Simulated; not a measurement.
# Ge2Fe2, a composed functional: a self-consistent calculation at fixed positions

Program: an electronic-structure code (development build), plane waves with its own PAW datasets. The cell is a crystal's, with a point defect. It was generated, and needn't be a real material.

## Input

Lengths are in Å, energies in eV and positions fractional. Keys for the starting density, mixing and convergence are left out.

```yaml
crystal:
  lattice:
    - [-0.149704, 3.938938, 0.000422]
    - [4.075937, -0.149704, 0.020814]
    - [1.935528, 1.894057, -5.410491]
  atoms:
    - { symbol: Ge, position: [0.369726, 0.37557, 0.250164] }
    - { symbol: Ge, position: [0.614524, 0.61483, 0.767829] }
    - { symbol: Fe, position: [0.748317, 0.251043, 0.506419] }
    - { symbol: Fe, position: [0.258886, 0.748475, 0.498032] }
kpoints:
  mp_grid: { grid: [5, 5, 4], shift: [0.5, 0.0, 0.5] }
magnetization:
  spin_polarized: false
scf:
  occupations: { method: cold, width: 0.014 }
  lower_state_search: "off"
hamiltonian:
  pseudopotentials: { kind: paw }
  xc:
    exchange: { pbe: { weight: 1.0, kappa: 1.282, mu: 0.1451 } }
    correlation: pbe
basis:
  ecutwfc: 420
```

## Result

- Free energy: -17427.2421 eV per cell, -4356.8105 eV per atom (its zero depends on the PAW datasets)
- Energy extrapolated to zero smearing: -17427.2419 eV per cell
- Valence electrons: 60
- k-points at the start of the run: 50
- Spin: not polarised

Electrons near each atom are the smooth valence density's integral over a sphere (radii in Å: Ge 1.40, Fe 1.40). The spheres may overlap, only waves up to 11 Å⁻¹ are summed, and the values aren't ionic charges.

| Atom | Electrons |
|---|---|
| Ge 1 | 13.04 |
| Ge 2 | 12.97 |
| Fe 3 | 15.62 |
| Fe 4 | 15.61 |

Long-wave Fourier components of the smooth valence density, as its integral over the cell times exp(-iG·r), in electrons:

| h k l | d, Å | Re | Im |
|---|---|---|---|
| 0 0 1 | 5.421 | -27.2 | 0.32 |
| 0 1 0 | 3.821 | -16.0 | -0.48 |
| 0 1 1 | 3.795 | -14.7 | 0.41 |
| 1 0 0 | 3.696 | -16.1 | -0.74 |
| 1 0 1 | 3.695 | -15.5 | 0.11 |
| 1 -1 0 | 2.938 | -3.44 | 0.92 |
| 1 1 1 | 2.727 | -3.22 | 1.18 |
| 0 1 -1 | 2.715 | 11.3 | 1.00 |
| 0 0 2 | 2.710 | 3.47 | 1.44 |
| 0 1 2 | 2.688 | 10.5 | -0.94 |
| 1 0 -1 | 2.661 | 13.0 | 1.24 |
| 1 0 2 | 2.659 | 11.8 | -0.74 |
| 1 -1 1 | 2.591 | 22.0 | -0.85 |
| 1 -1 -1 | 2.576 | 21.3 | -0.16 |

This state isn't known to be the ground state.
